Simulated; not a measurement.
# NaSn2As2, a composed functional: a self-consistent calculation at fixed positions

Program: an electronic-structure code (development build), plane waves with its own PAW datasets. The cell is a known structure type with other elements put in, at an estimated volume, with no exact symmetry. It was generated, and needn't be a real material.

## Input

Lengths are in Å, energies in eV and positions fractional. Keys for the starting density, mixing and convergence are left out.

```yaml
crystal:
  lattice:
    - [4.00247368, 0.16848496, -0.08776692]
    - [-1.85532415, 3.4625144, 0.04243688]
    - [-2.15402289, 1.09417089, 8.96081842]
  atoms:
    - { symbol: Na, position: [0.960267, 0.965169, 0.969186] }
    - { symbol: Sn, position: [0.254901, 0.803199, 0.600577] }
    - { symbol: Sn, position: [0.841628, 0.273268, 0.376571] }
    - { symbol: As, position: [0.368447, 0.668724, 0.22199] }
    - { symbol: As, position: [0.623473, 0.388931, 0.773828] }
kpoints:
  mp_grid: { grid: [5, 5, 2], shift: [0.0, 0.5, 0.0] }
magnetization:
  spin_polarized: false
scf:
  occupations: { method: fermi_dirac, width: 0.0347 }
  lower_state_search: "off"
hamiltonian:
  pseudopotentials: { kind: paw }
  xc: { exchange: { rpbe: 0.85, rpw86: 0.15 }, correlation: vwn5 }
basis:
  ecutwfc: 420
```

## Result

- Free energy: -23501.5015 eV per cell, -4700.3003 eV per atom (its zero depends on the PAW datasets)
- Energy extrapolated to zero smearing: -23501.4988 eV per cell
- Valence electrons: 67
- k-points at the start of the run: 26
- Spin: not polarised

Electrons near each atom are the smooth valence density's integral over a sphere (radii in Å: Na 1.40, Sn 1.40, As 1.40). The spheres may overlap, only waves up to 11 Å⁻¹ are summed, and the values aren't ionic charges.

| Atom | Electrons |
|---|---|
| Na 1 | 8.30 |
| Sn 2 | 12.26 |
| Sn 3 | 12.31 |
| As 4 | 14.10 |
| As 5 | 14.09 |

Long-wave Fourier components of the smooth valence density, as the integral over the cell of the density times exp(-iG·r), in electrons:

| h k l | d, Å | Re | Im |
|---|---|---|---|
| 0 0 1 | 8.911 | -6.72 | 0.30 |
| 0 0 2 | 4.455 | -13.0 | 2.75 |
| 1 0 0 | 3.555 | -3.97 | -0.14 |
| 1 0 -1 | 3.516 | 6.07 | 6.09 |
| 0 1 0 | 3.506 | -5.43 | 3.67 |
| 0 1 1 | 3.421 | 7.85 | 2.58 |
| 1 -1 -1 | 3.347 | -5.93 | -6.44 |
| 1 -1 0 | 3.227 | -11.6 | 0.70 |
| 0 1 -1 | 3.124 | -1.69 | 0.69 |
| 1 0 1 | 3.122 | -4.18 | 0.64 |
| 1 -1 -2 | 3.047 | 5.18 | -3.80 |
| 1 0 -2 | 3.045 | 39.7 | -8.03 |
| 0 0 3 | 2.970 | 4.16 | 5.00 |
| 0 1 2 | 2.953 | 38.2 | -0.41 |

This state isn't known to be the ground state.
